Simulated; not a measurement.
# Ag2Pr, a composed functional: a self-consistent calculation at fixed positions

Program: an electronic-structure code (development build), plane waves with its own PAW datasets. The cell is a known structure type with other elements put in, at an estimated volume. It was generated, and needn't be a real material.

## Input

Lengths are in Å, energies in eV and positions fractional. Keys for the starting density, mixing and convergence are left out.

```yaml
crystal:
  lattice:
    - [4.73816, 0.0, 0.0]
    - [-2.36908, 4.103369, 0.0]
    - [0.0, 0.0, 3.400963]
  atoms:
    - { symbol: Ag, position: [0.3333, 0.6667, 0.46] }
    - { symbol: Ag, position: [0.6667, 0.3333, 0.54] }
    - { symbol: Pr, position: [0.0, 0.0, 0.0] }
kpoints:
  mp_grid: { grid: [3, 3, 3], shift: [0, 0, 0] }
magnetization:
  spin_polarized: false
scf:
  occupations: { method: gaussian, width: 0.0865 }
hamiltonian:
  pseudopotentials: { kind: paw }
  xc:
    exchange: pbe
    correlation: pbe
    exx: [{ coeff: 0.202, omega: 0.588 }, { coeff: 0.096 }]
basis:
  ecutwfc: 420
```

## Result

The hybrid ran on the mesh above. Its free energy and density were then corrected to a 5×5×5 mesh, by adding the change that a PBE run showed between the two meshes.

- Free energy: -22121.4657 eV per cell, -7373.8219 eV per atom (its zero depends on the PAW datasets)
- Valence electrons: 51
- k-points at the start of the run: 10
- Spin: not polarised

Electrons near each atom are the smooth valence density's integral over a sphere (radii in Å: Ag 1.40, Pr 1.40). The spheres may overlap, only waves up to 11 Å⁻¹ are summed, and the values aren't ionic charges.

| Atom | Electrons |
|---|---|
| Ag 1 | 18.20 |
| Ag 2 | 18.20 |
| Pr 3 | 10.40 |

Long-wave Fourier components of the smooth valence density, as its integral over the cell times exp(-iG·r), in electrons:

| h k l | d, Å | Re | Im |
|---|---|---|---|
| 0 1 0 | 4.103 | -7.20 | 0.00 |
| 1 0 0 | 4.103 | -7.20 | 0.00 |
| 1 -1 0 | 4.103 | -7.21 | 0.00 |
| 0 0 1 | 3.401 | -20.2 | 0.00 |
| 0 1 1 | 2.619 | 20.3 | 0.00 |
| 0 1 -1 | 2.619 | 10.5 | 0.00 |
| 1 0 1 | 2.619 | 10.5 | 0.00 |
| 1 0 -1 | 2.619 | 20.3 | 0.00 |
| 1 -1 1 | 2.619 | 20.3 | 0.00 |
| 1 -1 -1 | 2.619 | 10.5 | 0.00 |
| 1 1 0 | 2.369 | 24.1 | 0.00 |
| 1 -2 0 | 2.369 | 24.1 | 0.00 |
| 2 -1 0 | 2.369 | 24.1 | 0.00 |
| 0 2 0 | 2.052 | -6.06 | 0.00 |

A later search on this cell and these settings reached a state 106 meV per atom lower, so the state above isn't the ground state.
